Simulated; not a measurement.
# GeAg2S4BaB, r2SCAN with spin-orbit coupling: a self-consistent calculation at fixed positions

Program: an electronic-structure code (development build), plane waves with its own PAW datasets. The cell is a crystal's, with a point defect. It was generated, and needn't be a real material.

## Input

Lengths are in Å, energies in eV and positions fractional. Keys for the starting density, mixing and convergence are left out.

```yaml
crystal:
  lattice:
    - [-3.158132, 3.397509, 3.974437]
    - [3.173086, -3.539873, 4.108423]
    - [3.257756, 3.639497, -4.095687]
  atoms:
    - { symbol: Ge, position: [0.512949, 0.547237, 0.036822] }
    - { symbol: Ag, position: [0.782823, 0.31023, 0.524759] }
    - { symbol: Ag, position: [0.269266, 0.718949, 0.507106] }
    - { symbol: S, position: [0.568078, 0.54603, 0.399767] }
    - { symbol: S, position: [0.458224, 0.837203, 0.98695] }
    - { symbol: S, position: [0.150835, 0.185762, 0.646636] }
    - { symbol: S, position: [0.849066, 0.514075, 0.060996] }
    - { symbol: Ba, position: [0.993986, 0.962139, 0.008679] }
    - { symbol: B, position: [0.133788, 0.432004, 0.566192] }
kpoints:
  mp_grid: { grid: [4, 4, 4], shift: [0.0, 0.0, 0.0] }
magnetization:
  noncollinear: true
  spin_orbit: true
scf:
  occupations: { method: gaussian, width: 0.1772 }
hamiltonian:
  pseudopotentials: { kind: paw_fr }
  xc: r2scan
total_charge: -1
basis:
  ecutwfc: 500
```

## Result

- Free energy: -29212.8401 eV per cell, -3245.8711 eV per atom (its zero depends on the PAW datasets)
- Energy extrapolated to zero smearing: -29212.8114 eV per cell
- Valence electrons: 90
- k-points at the start of the run: 36
- Spin: spinor wavefunctions, with every site's spin moment under 0.01 μB

Electrons near each atom are the smooth valence density's integral over a sphere (radii in Å: Ge 1.40, Ag 1.40, S 1.32, Ba 1.40, B 1.15). The spheres may overlap, only waves up to 11 Å⁻¹ are summed, and the values aren't ionic charges.

| Atom | Electrons |
|---|---|
| Ge 1 | 13.88 |
| Ag 2 | 18.38 |
| Ag 3 | 18.34 |
| S 4 | 5.63 |
| S 5 | 5.69 |
| S 6 | 5.66 |
| S 7 | 5.64 |
| Ba 8 | 7.45 |
| B 9 | 3.07 |

Long-wave Fourier components of the smooth valence density, as its integral over the cell times exp(-iG·r), in electrons:

| h k l | d, Å | Re | Im |
|---|---|---|---|
| 0 1 -1 | 5.398 | 0.24 | 4.36 |
| 1 0 0 | 5.215 | -5.61 | 0.09 |
| 0 1 0 | 5.042 | -21.2 | 6.33 |
| 1 0 -1 | 5.019 | -12.6 | -0.41 |
| 0 0 1 | 4.816 | -14.0 | 0.55 |
| 1 -1 0 | 4.676 | -10.9 | 5.13 |
| 1 1 -1 | 4.040 | -15.4 | 4.68 |
| 1 -1 1 | 3.516 | 31.0 | -7.19 |
| 1 -1 -1 | 3.214 | 33.3 | 1.91 |
| 1 1 -2 | 3.127 | 37.7 | -8.52 |
| 0 2 -1 | 3.098 | 34.2 | 3.66 |
| 1 1 0 | 3.064 | 32.5 | -17.1 |
| 2 0 -1 | 3.017 | 36.2 | 4.75 |
| 0 1 -2 | 2.942 | -9.61 | 2.56 |

This state isn't known to be the ground state.
